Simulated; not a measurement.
# O6H6Y2, r2SCAN: a self-consistent calculation at fixed positions

Program: an electronic-structure code (development build), plane waves with its own PAW datasets. The cell is strained, with displaced atoms. It was generated, and needn't be a real material.

## Input

Lengths are in Å, energies in eV and positions fractional. Keys for the starting density, mixing and convergence are left out.

```yaml
crystal:
  lattice:
    - [6.298539, 0.162323, -0.057613]
    - [-3.008694, 5.032438, -0.026166]
    - [-0.032612, -0.03593, 3.525255]
  atoms:
    - { symbol: O, position: [0.392796, 0.321224, 0.245796] }
    - { symbol: O, position: [0.077961, 0.383794, 0.748674] }
    - { symbol: O, position: [0.69844, 0.083945, 0.242287] }
    - { symbol: O, position: [0.611412, 0.689158, 0.741195] }
    - { symbol: O, position: [0.92095, 0.605734, 0.245436] }
    - { symbol: O, position: [0.320074, 0.916121, 0.753825] }
    - { symbol: H, position: [0.258092, 0.141001, 0.251954] }
    - { symbol: H, position: [0.110015, 0.252684, 0.754212] }
    - { symbol: H, position: [0.85907, 0.116219, 0.257518] }
    - { symbol: H, position: [0.740201, 0.864579, 0.750059] }
    - { symbol: H, position: [0.87581, 0.738941, 0.252498] }
    - { symbol: H, position: [0.138427, 0.878151, 0.757437] }
    - { symbol: "Y", position: [0.331072, 0.66698, 0.24642] }
    - { symbol: "Y", position: [0.665941, 0.33749, 0.739973] }
kpoints:
  mp_grid: { grid: [4, 4, 5], shift: [0.0, 0.5, 0.0] }
magnetization:
  spin_polarized: false
scf:
  occupations: { method: methfessel_paxton, width: 0.0708 }
  lower_state_search: "off"
hamiltonian:
  pseudopotentials: { kind: paw }
  xc: r2scan
basis:
  ecutwfc: 500
```

## Result

- Free energy: -11239.6836 eV per cell, -802.8345 eV per atom (its zero depends on the PAW datasets)
- Energy extrapolated to zero smearing: -11239.6836 eV per cell
- Valence electrons: 64
- k-points at the start of the run: 40
- Spin: not polarised

Electrons near each atom are the smooth valence density's integral over a sphere (radii in Å: O 0.95, H 0.66, Y 1.40). The spheres may overlap, only waves up to 11 Å⁻¹ are summed, and the values aren't ionic charges.

| Atom | Electrons |
|---|---|
| O 1 | 5.92 |
| O 2 | 5.99 |
| O 3 | 5.96 |
| O 4 | 5.95 |
| O 5 | 5.93 |
| O 6 | 5.86 |
| H 7 | 1.04 |
| H 8 | 1.31 |
| H 9 | 1.16 |
| H 10 | 1.12 |
| H 11 | 1.11 |
| H 12 | 0.87 |
| Y 13 | 8.94 |
| Y 14 | 8.92 |

Long-wave Fourier components of the smooth valence density, as its integral over the cell times exp(-iG·r), in electrons:

| h k l | d, Å | Re | Im |
|---|---|---|---|
| 1 0 0 | 5.488 | -9.31 | 0.40 |
| 1 -1 0 | 5.234 | -9.15 | 0.73 |
| 0 1 0 | 5.107 | -9.76 | -0.04 |
| 0 0 1 | 3.524 | 0.07 | -0.01 |
| 2 -1 0 | 3.146 | -0.31 | 0.63 |
| 1 1 0 | 3.063 | -0.12 | -0.34 |
| 1 0 -1 | 3.001 | 1.84 | -0.05 |
| 1 0 1 | 2.931 | -1.36 | -0.89 |
| 1 -2 0 | 2.930 | -1.62 | 1.15 |
| 1 -1 -1 | 2.929 | -1.80 | 0.08 |
| 0 1 -1 | 2.929 | -1.04 | -0.23 |
| 1 -1 1 | 2.918 | 1.15 | 0.16 |
| 0 1 1 | 2.874 | 1.66 | 0.41 |
| 2 0 0 | 2.744 | -5.80 | 0.59 |

This state isn't known to be the ground state.
